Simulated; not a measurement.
# ZnPtC6N6, r2SCAN: a self-consistent calculation at fixed positions

Program: an electronic-structure code (development build), plane waves with its own PAW datasets. The cell is strained, with displaced atoms. It was generated, and needn't be a real material.

## Input

Lengths are in Å, energies in eV and positions fractional. Keys for the starting density, mixing and convergence are left out.

```yaml
crystal:
  lattice:
    - [-0.1267655, 5.40043615, 5.39251885]
    - [5.31380391, -0.11199952, 5.37775287]
    - [5.2724325, 5.34429876, -0.07062811]
  atoms:
    - { symbol: Zn, position: [0.49024622, 0.48992299, 0.50914968] }
    - { symbol: Pt, position: [0.001057, 2.589e-05, 0.00361837] }
    - { symbol: C, position: [0.19029404, 0.19154226, 0.81634798] }
    - { symbol: C, position: [0.80206263, 0.80614729, 0.19952721] }
    - { symbol: C, position: [0.8097831, 0.17962476, 0.20694995] }
    - { symbol: C, position: [0.1976818, 0.80233106, 0.79995788] }
    - { symbol: C, position: [0.19147854, 0.80731891, 0.18999199] }
    - { symbol: C, position: [0.81810343, 0.18389713, 0.80280708] }
    - { symbol: "N", position: [0.3066205, 0.29747666, 0.69835716] }
    - { symbol: "N", position: [0.69529907, 0.71014332, 0.29792966] }
    - { symbol: "N", position: [0.7081268, 0.30444541, 0.29608811] }
    - { symbol: "N", position: [0.29925096, 0.68596431, 0.70499997] }
    - { symbol: "N", position: [0.30127735, 0.70885674, 0.29244298] }
    - { symbol: "N", position: [0.7039635, 0.29486562, 0.7182666] }
kpoints:
  mp_grid: { grid: [3, 3, 3], shift: [0.0, 0.5, 0.0] }
magnetization:
  spin_polarized: false
scf:
  occupations: { method: fermi_dirac, width: 0.1128 }
  lower_state_search: "off"
hamiltonian:
  pseudopotentials: { kind: paw }
  xc: r2scan
basis:
  ecutwfc: 500
```

## Result

- Free energy: -19675.9893 eV per cell, -1405.4278 eV per atom (its zero depends on the PAW datasets)
- Energy extrapolated to zero smearing: -19675.9893 eV per cell
- Valence electrons: 84
- k-points at the start of the run: 14
- Spin: not polarised

Electrons near each atom are the smooth valence density's integral over a sphere (radii in Å: Zn 1.40, Pt 1.40, C 1.06, N 1.02). The spheres may overlap, only waves up to 11 Å⁻¹ are summed, and the values aren't ionic charges.

| Atom | Electrons |
|---|---|
| Zn 1 | 11.26 |
| Pt 2 | 17.43 |
| C 3 | 4.42 |
| C 4 | 4.84 |
| C 5 | 4.64 |
| C 6 | 4.66 |
| C 7 | 4.66 |
| C 8 | 4.90 |
| N 9 | 5.22 |
| N 10 | 5.46 |
| N 11 | 5.33 |
| N 12 | 5.39 |
| N 13 | 5.33 |
| N 14 | 5.49 |

Long-wave Fourier components of the smooth valence density, as its integral over the cell times exp(-iG·r), in electrons:

| h k l | d, Å | Re | Im |
|---|---|---|---|
| 1 0 0 | 6.313 | 3.83 | -0.66 |
| 0 1 0 | 6.289 | 4.26 | -0.42 |
| 0 0 1 | 6.225 | 4.22 | 0.18 |
| 1 1 1 | 6.117 | 3.26 | -0.89 |
| 1 0 1 | 5.426 | 43.8 | -0.62 |
| 1 1 0 | 5.420 | 44.0 | 1.24 |
| 0 1 1 | 5.354 | 44.0 | -1.12 |
| 1 -1 0 | 3.872 | 14.8 | 1.05 |
| 0 1 -1 | 3.855 | 13.8 | 1.94 |
| 1 0 -1 | 3.840 | 14.2 | 1.12 |
| 2 1 1 | 3.814 | 14.4 | 1.20 |
| 1 2 1 | 3.779 | 14.7 | 0.35 |
| 1 1 2 | 3.753 | 13.6 | -0.47 |
| 1 -1 1 | 3.301 | 3.23 | -0.13 |

This state isn't known to be the ground state.
